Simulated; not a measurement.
# NiCr2S4, PBE: a self-consistent calculation at fixed positions

Program: an electronic-structure code (development build), plane waves with its own PAW datasets. The cell matches entry 1008079 of the Crystallography Open Database, at 0.995 times its volume per atom.

## Input

Lengths are in Å, energies in eV and positions fractional. Keys for the starting density, mixing and convergence are left out.

```yaml
crystal:
  lattice:
    - [0.0, 3.413861, 0.0]
    - [5.929337, 0.0, 0.0]
    - [-2.862782, 1.70693, -5.559063]
  atoms:
    - { symbol: Ni, position: [0.5, 0.5, 0.0] }
    - { symbol: Cr, position: [0.242, 0.7673, 0.516] }
    - { symbol: Cr, position: [0.758, 0.2327, 0.484] }
    - { symbol: S, position: [0.87, 0.478, 0.26] }
    - { symbol: S, position: [0.13, 0.522, 0.74] }
    - { symbol: S, position: [0.381, 0.942, 0.238] }
    - { symbol: S, position: [0.619, 0.058, 0.762] }
kpoints:
  mp_grid: { grid: [6, 4, 3], shift: [0.5, 0.0, 0.0] }
magnetization:
  spin_polarized: false
scf:
  occupations: { method: fermi_dirac }
  lower_state_search: "off"
hamiltonian:
  pseudopotentials: { kind: paw }
  xc: pbe
basis:
  ecutwfc: 420
```

## Result

- Free energy: -16206.0265 eV per cell, -2315.1466 eV per atom (its zero depends on the PAW datasets)
- Energy extrapolated to zero smearing: -16205.8445 eV per cell
- Valence electrons: 70
- k-points at the start of the run: 36
- Spin: not polarised

Electrons near each atom are the smooth valence density's integral over a sphere (radii in Å: Ni 1.38, Cr 1.40, S 1.32). The spheres may overlap, only waves up to 11 Å⁻¹ are summed, and the values aren't ionic charges.

| Atom | Electrons |
|---|---|
| Ni 1 | 17.75 |
| Cr 2 | 13.45 |
| Cr 3 | 13.45 |
| S 4 | 5.43 |
| S 5 | 5.43 |
| S 6 | 5.38 |
| S 7 | 5.38 |

Long-wave Fourier components of the smooth valence density, as its integral over the cell times exp(-iG·r), in electrons:

| h k l | d, Å | Re | Im |
|---|---|---|---|
| 0 0 1 | 5.559 | -7.74 | 0.00 |
| 0 1 0 | 5.271 | -14.0 | 0.00 |
| 0 1 -1 | 5.192 | -17.1 | 0.00 |
| 1 0 0 | 3.264 | -13.4 | 0.00 |
| 1 0 1 | 3.264 | -13.4 | 0.00 |
| 0 1 1 | 3.169 | -15.9 | 0.00 |
| 0 1 -2 | 3.117 | -15.6 | 0.00 |
| 0 2 -1 | 2.964 | 27.1 | 0.00 |
| 1 1 0 | 2.958 | 26.8 | 0.00 |
| 1 -1 1 | 2.958 | 26.8 | 0.00 |
| 0 0 2 | 2.780 | 21.5 | 0.00 |
| 0 2 0 | 2.636 | 2.95 | 0.00 |
| 1 1 1 | 2.622 | -10.8 | 0.00 |
| 1 -1 0 | 2.622 | -10.8 | 0.00 |

This state isn't known to be the ground state.
